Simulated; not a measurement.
# GaBaGeSi, a composed functional: a self-consistent calculation at fixed positions

Program: an electronic-structure code (development build), plane waves with its own PAW datasets. The cell is a known structure type with other elements put in, then strained and with its atoms displaced. It was generated, and needn't be a real material.

## Input

Lengths are in Å, energies in eV and positions fractional. Keys for the starting density, mixing and convergence are left out.

```yaml
crystal:
  lattice:
    - [2.291398, 3.959893, -0.000219]
    - [-2.289104, 3.958568, 0.005498]
    - [-0.006884, 0.00367, 5.514013]
  atoms:
    - { symbol: Ga, position: [0.657828, 0.665393, 0.542255] }
    - { symbol: Ba, position: [0.995197, 0.011726, 0.993417] }
    - { symbol: Ge, position: [0.338764, 0.323309, 0.44733] }
    - { symbol: Si, position: [0.669029, 0.675077, 0.881335] }
kpoints:
  mp_grid: { grid: [5, 5, 3], shift: [0.5, 0.5, 0.5] }
magnetization:
  spin_polarized: false
scf:
  occupations: { method: cold, width: 0.0439 }
  lower_state_search: "off"
hamiltonian:
  pseudopotentials: { kind: paw }
  xc: { exchange: { rpw86: 0.79, pbe: 0.21 }, correlation: lyp }
basis:
  ecutwfc: 420
```

## Result

- Free energy: -14757.6280 eV per cell, -3689.4070 eV per atom (its zero depends on the PAW datasets)
- Energy extrapolated to zero smearing: -14757.6282 eV per cell
- Valence electrons: 41
- k-points at the start of the run: 38
- Spin: not polarised

Electrons near each atom are the smooth valence density's integral over a sphere (radii in Å: Ga 1.40, Ba 1.40, Ge 1.40, Si 1.40). The spheres may overlap, only waves up to 11 Å⁻¹ are summed, and the values aren't ionic charges.

| Atom | Electrons |
|---|---|
| Ga 1 | 12.52 |
| Ba 2 | 7.60 |
| Ge 3 | 12.73 |
| Si 4 | 4.12 |

Long-wave Fourier components of the smooth valence density, as its integral over the cell times exp(-iG·r), in electrons:

| h k l | d, Å | Re | Im |
|---|---|---|---|
| 0 0 1 | 5.514 | -13.6 | 1.22 |
| 1 0 0 | 3.966 | -7.43 | 1.26 |
| 0 1 0 | 3.964 | -6.02 | 0.49 |
| 1 1 0 | 3.959 | -6.47 | -1.83 |
| 0 1 1 | 3.223 | 6.32 | 1.24 |
| 1 0 -1 | 3.222 | 19.1 | 1.41 |
| 1 1 1 | 3.218 | 18.1 | -0.72 |
| 1 0 1 | 3.217 | 7.67 | 1.54 |
| 0 1 -1 | 3.214 | 18.2 | 1.41 |
| 1 1 -1 | 3.214 | 6.47 | -1.21 |
| 0 0 2 | 2.757 | 17.7 | 2.39 |
| 1 -1 0 | 2.290 | 17.7 | -0.22 |
| 2 1 0 | 2.288 | 17.7 | 0.82 |
| 1 2 0 | 2.286 | 17.7 | 1.04 |

This state isn't known to be the ground state.
